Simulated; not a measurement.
# TeCu2Na2O6, a composed functional: a self-consistent calculation at fixed positions

Program: an electronic-structure code (development build), plane waves with its own PAW datasets. The cell is disordered. It was generated, and needn't be a real material.

## Input

Lengths are in Å, energies in eV and positions fractional. Keys for the starting density, mixing and convergence are left out.

```yaml
crystal:
  lattice:
    - [4.885001, -0.085481, 0.289273]
    - [-0.300587, 5.462916, 0.086343]
    - [0.376703, 0.751736, 5.32455]
  atoms:
    - { symbol: Te, position: [0.830325, 0.687556, 0.013167] }
    - { symbol: Cu, position: [0.506482, 0.331608, 0.322531] }
    - { symbol: Cu, position: [0.925375, 0.363653, 0.564775] }
    - { symbol: Na, position: [0.40925, 0.564919, 0.750615] }
    - { symbol: Na, position: [0.328554, 0.833734, 0.256154] }
    - { symbol: O, position: [0.943905, 0.326036, 0.153185] }
    - { symbol: O, position: [0.69834, 0.174466, 0.995906] }
    - { symbol: O, position: [0.218821, 0.153415, 0.758493] }
    - { symbol: O, position: [0.263717, 0.230816, 0.056802] }
    - { symbol: O, position: [0.996443, 0.041753, 0.03952] }
    - { symbol: O, position: [0.108337, 0.878211, 0.673806] }
kpoints:
  mp_grid: { grid: [4, 4, 4], shift: [0.5, 0.0, 0.5] }
magnetization:
  spin_polarized: false
scf:
  occupations: { method: fermi_dirac }
  lower_state_search: "off"
hamiltonian:
  pseudopotentials: { kind: paw }
  xc: { exchange: { slater: 0.4, rpbe: 0.6 }, correlation: pbe }
basis:
  ecutwfc: 420
```

## Result

- Free energy: -26366.3036 eV per cell, -2396.9367 eV per atom (its zero depends on the PAW datasets)
- Energy extrapolated to zero smearing: -26366.2164 eV per cell
- Valence electrons: 108
- k-points at the start of the run: 32
- Spin: not polarised

Electrons near each atom are the smooth valence density's integral over a sphere (radii in Å: Te 1.40, Cu 1.40, Na 1.40, O 0.95). The spheres may overlap, only waves up to 11 Å⁻¹ are summed, and the values aren't ionic charges.

| Atom | Electrons |
|---|---|
| Te 1 | 14.26 |
| Cu 2 | 18.51 |
| Cu 3 | 18.22 |
| Na 4 | 8.53 |
| Na 5 | 8.45 |
| O 6 | 5.52 |
| O 7 | 5.43 |
| O 8 | 5.44 |
| O 9 | 5.55 |
| O 10 | 5.62 |
| O 11 | 5.48 |

Long-wave Fourier components of the smooth valence density, as its integral over the cell times exp(-iG·r), in electrons:

| h k l | d, Å | Re | Im |
|---|---|---|---|
| 0 1 0 | 5.386 | -15.3 | -23.0 |
| 0 0 1 | 5.277 | 5.69 | -6.93 |
| 1 0 0 | 4.835 | 7.25 | 1.52 |
| 0 1 1 | 4.117 | 5.30 | 12.6 |
| 1 0 1 | 3.840 | 6.11 | 21.7 |
| 1 -1 0 | 3.775 | 2.29 | -13.6 |
| 0 1 -1 | 3.498 | 20.5 | 12.9 |
| 1 1 0 | 3.444 | 8.64 | -10.8 |
| 1 0 -1 | 3.342 | -0.49 | -10.8 |
| 1 1 1 | 3.194 | -0.43 | 5.65 |
| 1 -1 -1 | 3.078 | 29.8 | -5.01 |
| 1 -1 1 | 3.063 | 5.19 | 0.86 |
| 0 2 0 | 2.693 | -20.0 | 17.9 |
| 1 1 -1 | 2.650 | -16.4 | 10.0 |

This state isn't known to be the ground state.
